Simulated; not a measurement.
# SnAs, a composed functional: a self-consistent calculation at fixed positions

Program: an electronic-structure code (development build), plane waves with its own PAW datasets. The cell is strained, with displaced atoms. It was generated, and needn't be a real material.

## Input

Lengths are in Å, energies in eV and positions fractional. Keys for the starting density, mixing and convergence are left out.

```yaml
crystal:
  lattice:
    - [-0.031663, 2.896108, 2.893812]
    - [2.841837, 0.003895, 2.858254]
    - [2.884906, 2.903619, -0.039174]
  atoms:
    - { symbol: Sn, position: [0.99211, 0.021549, 0.031401] }
    - { symbol: As, position: [0.496172, 0.469777, 0.5567] }
kpoints:
  mp_grid: { grid: [3, 4, 3], shift: [0, 0, 0] }
magnetization:
  spin_polarized: false
scf:
  occupations: { method: fermi_dirac }
hamiltonian:
  pseudopotentials: { kind: paw }
  xc:
    exchange: pbe
    correlation: pbe
    exx: { coeff: 0.499, omega: 0.225 }
basis:
  ecutwfc: 420
```

## Result

The hybrid ran on the mesh above. Its free energy and density were then corrected to a 5×5×5 mesh, by adding the change that a PBE run showed between the two meshes.

- Free energy: -10890.9617 eV per cell, -5445.4808 eV per atom (its zero depends on the PAW datasets)
- Valence electrons: 29
- k-points at the start of the run: 19
- Spin: not polarised

Electrons near each atom are the smooth valence density's integral over a sphere (radii in Å: Sn 1.40, As 1.40). The spheres may overlap, only waves up to 11 Å⁻¹ are summed, and the values aren't ionic charges.

| Atom | Electrons |
|---|---|
| Sn 1 | 12.07 |
| As 2 | 14.00 |

Long-wave Fourier components of the smooth valence density, as its integral over the cell times exp(-iG·r), in electrons:

| h k l | d, Å | Re | Im |
|---|---|---|---|
| 0 0 1 | 3.373 | -1.42 | 2.03 |
| 1 0 0 | 3.361 | -1.94 | 0.18 |
| 1 1 1 | 3.312 | -2.17 | -0.93 |
| 0 1 0 | 3.306 | -1.80 | -3.20 |
| 1 0 1 | 2.898 | 17.0 | -4.36 |
| 1 1 0 | 2.895 | 17.4 | 1.42 |
| 0 1 1 | 2.878 | 17.0 | -4.16 |
| 1 0 -1 | 2.068 | 12.1 | 4.06 |
| 0 1 -1 | 2.049 | 11.6 | 4.11 |
| 2 1 1 | 2.047 | 12.5 | -2.11 |
| 1 1 2 | 2.046 | 11.2 | -5.97 |
| 1 -1 0 | 2.038 | 12.4 | -0.20 |
| 1 2 1 | 2.015 | 12.0 | -1.82 |
| 1 1 -1 | 1.759 | -0.86 | -2.82 |

This state isn't known to be the ground state.
